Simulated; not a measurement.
# La2In2Pd4, a composed functional: a self-consistent calculation at fixed positions

Program: an electronic-structure code (development build), plane waves with its own PAW datasets. The cell matches entry 2000487 of the Crystallography Open Database, at 1.005 times its volume per atom.

## Input

Lengths are in Å, energies in eV and positions fractional. Keys for the starting density, mixing and convergence are left out.

```yaml
crystal:
  lattice:
    - [4.65256882, 0.0, 0.0]
    - [-2.32628441, 4.0292378, 0.0]
    - [0.0, 0.0, 9.37025057]
  atoms:
    - { symbol: La, position: [0.3333, 0.6667, 0.25] }
    - { symbol: La, position: [0.6666, 0.3333, 0.75] }
    - { symbol: In, position: [0.0, 0.0, 0.0] }
    - { symbol: In, position: [0.0, 0.0, 0.5] }
    - { symbol: Pd, position: [0.3333, 0.6667, 0.5773] }
    - { symbol: Pd, position: [0.6666, 0.3333, 0.0773] }
    - { symbol: Pd, position: [0.3333, 0.6667, 0.9227] }
    - { symbol: Pd, position: [0.6667, 0.3334, 0.4227] }
kpoints:
  mp_grid: { grid: [5, 5, 2], shift: [0.0, 0.0, 0.0] }
magnetization:
  spin_polarized: false
scf:
  occupations: { method: fermi_dirac, width: 0.0722 }
  lower_state_search: "off"
hamiltonian:
  pseudopotentials: { kind: paw }
  xc: { exchange: pbe, correlation: lda }
basis:
  ecutwfc: 420
```

## Result

- Free energy: -52041.6477 eV per cell, -6505.2060 eV per atom (its zero depends on the PAW datasets)
- Energy extrapolated to zero smearing: -52041.5859 eV per cell
- Valence electrons: 120
- k-points at the start of the run: 26
- Spin: not polarised

Electrons near each atom are the smooth valence density's integral over a sphere (radii in Å: La 1.40, In 1.40, Pd 1.40). The spheres may overlap, only waves up to 11 Å⁻¹ are summed, and the values aren't ionic charges.

| Atom | Electrons |
|---|---|
| La 1 | 8.25 |
| La 2 | 8.25 |
| In 3 | 11.62 |
| In 4 | 11.62 |
| Pd 5 | 17.38 |
| Pd 6 | 17.38 |
| Pd 7 | 17.38 |
| Pd 8 | 17.38 |

Long-wave Fourier components of the smooth valence density, as its integral over the cell times exp(-iG·r), in electrons:

| h k l | d, Å | Re | Im |
|---|---|---|---|
| 0 0 2 | 4.685 | 40.2 | 0.00 |
| 1 0 0 | 4.029 | -15.5 | -0.01 |
| 1 -1 0 | 4.029 | -15.5 | -0.01 |
| 0 1 0 | 4.029 | -15.5 | 0.00 |
| 1 0 1 | 3.701 | 12.4 | 0.00 |
| 1 0 -1 | 3.701 | -12.4 | 0.00 |
| 1 -1 1 | 3.701 | -12.4 | 0.00 |
| 1 -1 -1 | 3.701 | 12.4 | 0.00 |
| 0 1 1 | 3.701 | -12.4 | 0.00 |
| 0 1 -1 | 3.701 | 12.4 | -0.01 |
| 1 0 2 | 3.055 | 6.19 | 0.00 |
| 1 0 -2 | 3.055 | 6.19 | -0.01 |
| 1 -1 2 | 3.055 | 6.18 | 0.00 |
| 1 -1 -2 | 3.055 | 6.18 | 0.00 |

This state isn't known to be the ground state.
